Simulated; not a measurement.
# Y2Cr2N8, a composed functional: a self-consistent calculation at fixed positions

Program: an electronic-structure code (development build), plane waves with its own PAW datasets. The cell is a known structure type with other elements put in, at an estimated volume. It was generated, and needn't be a real material.

## Input

Lengths are in Å, energies in eV and positions fractional. Keys for the starting density, mixing and convergence are left out.

```yaml
crystal:
  lattice:
    - [-3.65353855, 3.65353855, 3.21123019]
    - [3.65353855, -3.65353855, 3.21123019]
    - [3.65353855, 3.65353855, -3.21123019]
  atoms:
    - { symbol: "Y", position: [0.0, 0.0, 0.0] }
    - { symbol: "Y", position: [0.75, 0.25, 0.5] }
    - { symbol: Cr, position: [0.5, 0.5, 0.0] }
    - { symbol: Cr, position: [0.25, 0.75, 0.5] }
    - { symbol: "N", position: [0.514, 0.332, 0.182] }
    - { symbol: "N", position: [0.082, 0.4, 0.318] }
    - { symbol: "N", position: [0.15, 0.332, 0.818] }
    - { symbol: "N", position: [0.082, 0.764, 0.682] }
    - { symbol: "N", position: [0.236, 0.918, 0.318] }
    - { symbol: "N", position: [0.668, 0.486, 0.818] }
    - { symbol: "N", position: [0.6, 0.918, 0.682] }
    - { symbol: "N", position: [0.668, 0.85, 0.182] }
kpoints:
  mp_grid: { grid: [4, 4, 4], shift: [0.5, 0.5, 0.5] }
magnetization:
  spin_polarized: false
scf:
  occupations: { method: fermi_dirac }
  lower_state_search: "off"
hamiltonian:
  pseudopotentials: { kind: paw }
  xc: { exchange: r2scan, correlation: pbesol }
basis:
  ecutwfc: 500
```

## Result

- Free energy: -17592.9789 eV per cell, -1466.0816 eV per atom (its zero depends on the PAW datasets)
- Energy extrapolated to zero smearing: -17592.8479 eV per cell
- Valence electrons: 90
- k-points at the start of the run: 11
- Spin: not polarised

Electrons near each atom are the smooth valence density's integral over a sphere (radii in Å: Y 1.40, Cr 1.40, N 1.02). The spheres may overlap, only waves up to 11 Å⁻¹ are summed, and the values aren't ionic charges.

| Atom | Electrons |
|---|---|
| Y 1 | 8.89 |
| Y 2 | 8.89 |
| Cr 3 | 15.92 |
| Cr 4 | 15.92 |
| N 5 | 4.79 |
| N 6 | 4.79 |
| N 7 | 4.79 |
| N 8 | 4.79 |
| N 9 | 4.79 |
| N 10 | 4.79 |
| N 11 | 4.79 |
| N 12 | 4.79 |

Long-wave Fourier components of the smooth valence density, as its integral over the cell times exp(-iG·r), in electrons:

| h k l | d, Å | Re | Im |
|---|---|---|---|
| 0 1 0 | 4.824 | -5.44 | 5.44 |
| 0 1 -1 | 4.824 | -5.44 | -5.44 |
| 1 0 0 | 4.824 | -5.44 | -5.44 |
| 1 0 -1 | 4.824 | -5.44 | 5.44 |
| 1 -1 1 | 3.654 | 38.6 | 0.00 |
| 1 -1 -1 | 3.654 | 38.6 | 0.00 |
| 0 1 1 | 2.913 | -9.36 | -9.36 |
| 0 1 -2 | 2.913 | -9.36 | 9.36 |
| 1 0 1 | 2.913 | -9.36 | 9.36 |
| 1 0 -2 | 2.913 | -9.36 | -9.36 |
| 1 -2 0 | 2.913 | -9.36 | 9.36 |
| 1 -2 1 | 2.913 | -9.36 | -9.36 |
| 2 -1 0 | 2.913 | -9.36 | 9.36 |
| 2 -1 -1 | 2.913 | -9.36 | -9.36 |

This state isn't known to be the ground state.
